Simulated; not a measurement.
# Al2Te4Sb, PBE: a self-consistent calculation at fixed positions

Program: an electronic-structure code (development build), plane waves with its own PAW datasets. The cell is a known structure type with other elements put in, then strained and with its atoms displaced. It was generated, and needn't be a real material.

## Input

Lengths are in Å, energies in eV and positions fractional. Keys for the starting density, mixing and convergence are left out.

```yaml
crystal:
  lattice:
    - [-0.095477, 6.11567, -0.026618]
    - [6.573413, -0.095477, -0.144542]
    - [3.384737, 3.036941, -6.162695]
  atoms:
    - { symbol: Al, position: [0.726874, 0.286857, 0.47076] }
    - { symbol: Te, position: [0.370513, 0.384712, 0.758944] }
    - { symbol: Te, position: [0.625008, 0.131775, 0.239773] }
    - { symbol: Te, position: [0.883812, 0.839624, 0.75776] }
    - { symbol: Te, position: [0.167005, 0.667364, 0.217571] }
    - { symbol: Sb, position: [0.008015, 0.02732, 0.006481] }
    - { symbol: Al, position: [0.50611, 0.49186, 0.024533] }
kpoints:
  mp_grid: { grid: [4, 3, 3], shift: [0.0, 0.0, 0.5] }
magnetization:
  spin_polarized: false
scf:
  occupations: { method: fermi_dirac }
  lower_state_search: "off"
hamiltonian:
  pseudopotentials: { kind: paw }
  xc: pbe
basis:
  ecutwfc: 420
```

## Result

- Free energy: -35478.1191 eV per cell, -5068.3027 eV per atom (its zero depends on the PAW datasets)
- Energy extrapolated to zero smearing: -35478.0645 eV per cell
- Valence electrons: 85
- k-points at the start of the run: 19
- Spin: not polarised

Electrons near each atom are the smooth valence density's integral over a sphere (radii in Å: Al 1.40, Te 1.40, Sb 1.40). The spheres may overlap, only waves up to 11 Å⁻¹ are summed, and the values aren't ionic charges.

| Atom | Electrons |
|---|---|
| Al 1 | 1.78 |
| Te 2 | 14.22 |
| Te 3 | 14.26 |
| Te 4 | 14.11 |
| Te 5 | 14.17 |
| Sb 6 | 13.30 |
| Al 7 | 2.13 |

Long-wave Fourier components of the smooth valence density, as its integral over the cell times exp(-iG·r), in electrons:

| h k l | d, Å | Re | Im |
|---|---|---|---|
| 0 0 1 | 6.072 | 17.9 | -0.84 |
| 0 1 1 | 5.891 | 8.58 | -4.31 |
| 0 1 0 | 5.667 | 9.64 | 0.38 |
| 1 0 1 | 5.482 | 10.6 | -0.48 |
| 1 0 0 | 5.439 | 8.38 | -1.78 |
| 1 -1 0 | 4.544 | 10.9 | -2.08 |
| 1 1 1 | 4.408 | 10.4 | -7.29 |
| 1 -1 -1 | 3.682 | 8.58 | -41.4 |
| 1 1 2 | 3.633 | 10.1 | -46.3 |
| 1 -1 1 | 3.596 | 11.3 | 43.4 |
| 0 1 2 | 3.519 | 11.5 | -4.72 |
| 1 1 0 | 3.504 | 15.7 | 38.7 |
| 1 0 2 | 3.391 | 8.07 | -0.10 |
| 0 1 -1 | 3.377 | 9.16 | 4.68 |

This state isn't known to be the ground state.
